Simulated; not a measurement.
# Cl6Ru2, PBE: a self-consistent calculation at fixed positions

Program: an electronic-structure code (development build), plane waves with its own PAW datasets. The cell is strained, with displaced atoms. It was generated, and needn't be a real material.

## Input

Lengths are in Å, energies in eV and positions fractional. Keys for the starting density, mixing and convergence are left out.

```yaml
crystal:
  lattice:
    - [6.0009, -0.079985, -0.201687]
    - [-3.069719, 5.26537, 0.137748]
    - [-0.186144, 0.03933, 5.603838]
  atoms:
    - { symbol: Cl, position: [0.311692, 0.983983, 0.213933] }
    - { symbol: Cl, position: [0.287655, 0.284436, 0.792058] }
    - { symbol: Cl, position: [0.976429, 0.282332, 0.237295] }
    - { symbol: Cl, position: [0.689736, 0.958729, 0.721352] }
    - { symbol: Cl, position: [0.72633, 0.712543, 0.269282] }
    - { symbol: Cl, position: [0.984847, 0.682596, 0.758621] }
    - { symbol: Ru, position: [0.920782, 0.992396, 0.99254] }
    - { symbol: Ru, position: [0.006723, 0.96604, 0.489819] }
kpoints:
  mp_grid: { grid: [4, 4, 3], shift: [0.0, 0.5, 0.0] }
magnetization:
  spin_polarized: false
scf:
  occupations: { method: fermi_dirac }
  lower_state_search: "off"
hamiltonian:
  pseudopotentials: { kind: paw }
  xc: pbe
basis:
  ecutwfc: 420
```

## Result

- Free energy: -18234.6053 eV per cell, -2279.3257 eV per atom (its zero depends on the PAW datasets)
- Energy extrapolated to zero smearing: -18234.4959 eV per cell
- Valence electrons: 74
- k-points at the start of the run: 24
- Spin: not polarised

Electrons near each atom are the smooth valence density's integral over a sphere (radii in Å: Cl 1.28, Ru 1.40). The spheres may overlap, only waves up to 11 Å⁻¹ are summed, and the values aren't ionic charges.

| Atom | Electrons |
|---|---|
| Cl 1 | 6.20 |
| Cl 2 | 6.29 |
| Cl 3 | 6.37 |
| Cl 4 | 6.74 |
| Cl 5 | 6.76 |
| Cl 6 | 6.33 |
| Ru 7 | 16.07 |
| Ru 8 | 15.78 |

Long-wave Fourier components of the smooth valence density, as the integral over the cell of the density times exp(-iG·r), in electrons:

| h k l | d, Å | Re | Im |
|---|---|---|---|
| 0 0 1 | 5.594 | 1.85 | -0.34 |
| 1 -1 0 | 5.255 | 28.8 | 2.29 |
| 0 1 0 | 5.224 | 31.1 | 4.95 |
| 1 0 0 | 5.139 | 29.3 | 7.02 |
| 1 -1 -1 | 3.960 | -0.20 | 5.00 |
| 1 0 -1 | 3.884 | -1.50 | 3.14 |
| 0 1 1 | 3.842 | -0.28 | -5.03 |
| 0 1 -1 | 3.794 | 0.67 | -2.56 |
| 1 -1 1 | 3.712 | -1.20 | 7.55 |
| 1 0 1 | 3.692 | -0.66 | 2.08 |
| 1 -2 0 | 3.045 | 8.75 | 0.64 |
| 2 -1 0 | 2.995 | 6.00 | 5.87 |
| 1 1 0 | 2.977 | 6.46 | 6.00 |
| 0 0 2 | 2.797 | 0.15 | 1.71 |

This state isn't known to be the ground state.
